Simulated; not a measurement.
# Cu2Sr2Bi4, a composed functional: a self-consistent calculation at fixed positions

Program: an electronic-structure code (development build), plane waves with its own PAW datasets. The cell is a known structure type with other elements put in, at an estimated volume. It was generated, and needn't be a real material.

## Input

Lengths are in Å, energies in eV and positions fractional. Keys for the starting density, mixing and convergence are left out.

```yaml
crystal:
  lattice:
    - [0.0, 4.63866805, 0.0]
    - [4.63866805, 0.0, 0.0]
    - [2.31933402, 2.31933402, -11.71314282]
  atoms:
    - { symbol: Cu, position: [0.75, 0.25, 0.5] }
    - { symbol: Cu, position: [0.25, 0.75, 0.5] }
    - { symbol: Sr, position: [0.1143, 0.1143, 0.7714] }
    - { symbol: Sr, position: [0.8857, 0.8857, 0.2286] }
    - { symbol: Bi, position: [0.3265, 0.3265, 0.347] }
    - { symbol: Bi, position: [0.6735, 0.6735, 0.653] }
    - { symbol: Bi, position: [0.5, 0.0, 0.0] }
    - { symbol: Bi, position: [0.0, 0.5, 0.0] }
kpoints:
  mp_grid: { grid: [4, 4, 2], shift: [0.0, 0.0, 0.5] }
magnetization:
  spin_polarized: false
scf:
  occupations: { method: fermi_dirac }
  lower_state_search: "off"
hamiltonian:
  pseudopotentials: { kind: paw }
  xc: { exchange: r2scan, correlation: pbe }
basis:
  ecutwfc: 500
```

## Result

- Free energy: -70009.9522 eV per cell, -8751.2440 eV per atom (its zero depends on the PAW datasets)
- Energy extrapolated to zero smearing: -70009.8700 eV per cell
- Valence electrons: 118
- k-points at the start of the run: 10
- Spin: not polarised

Electrons near each atom are the smooth valence density's integral over a sphere (radii in Å: Cu 1.40, Sr 1.40, Bi 1.40). The spheres may overlap, only waves up to 11 Å⁻¹ are summed, and the values aren't ionic charges.

| Atom | Electrons |
|---|---|
| Cu 1 | 18.13 |
| Cu 2 | 18.13 |
| Sr 3 | 7.98 |
| Sr 4 | 7.98 |
| Bi 5 | 12.84 |
| Bi 6 | 12.84 |
| Bi 7 | 12.83 |
| Bi 8 | 12.83 |

Long-wave Fourier components of the smooth valence density, as its integral over the cell times exp(-iG·r), in electrons:

| h k l | d, Å | Re | Im |
|---|---|---|---|
| 0 0 1 | 11.713 | -22.5 | 0.00 |
| 0 0 2 | 5.857 | 36.6 | 0.00 |
| 0 1 1 | 4.550 | -0.23 | 0.00 |
| 1 0 1 | 4.550 | -0.23 | 0.00 |
| 0 1 0 | 4.550 | -0.23 | 0.00 |
| 1 0 0 | 4.550 | -0.23 | 0.00 |
| 0 1 2 | 3.988 | 13.6 | 0.00 |
| 0 1 -1 | 3.988 | 13.6 | 0.00 |
| 1 0 2 | 3.988 | 13.6 | 0.00 |
| 1 0 -1 | 3.988 | 13.6 | 0.00 |
| 0 0 3 | 3.904 | 2.39 | 0.00 |
| 0 1 3 | 3.296 | -20.8 | 0.00 |
| 0 1 -2 | 3.296 | -20.8 | 0.00 |
| 1 0 3 | 3.296 | -20.8 | 0.00 |

This state isn't known to be the ground state.
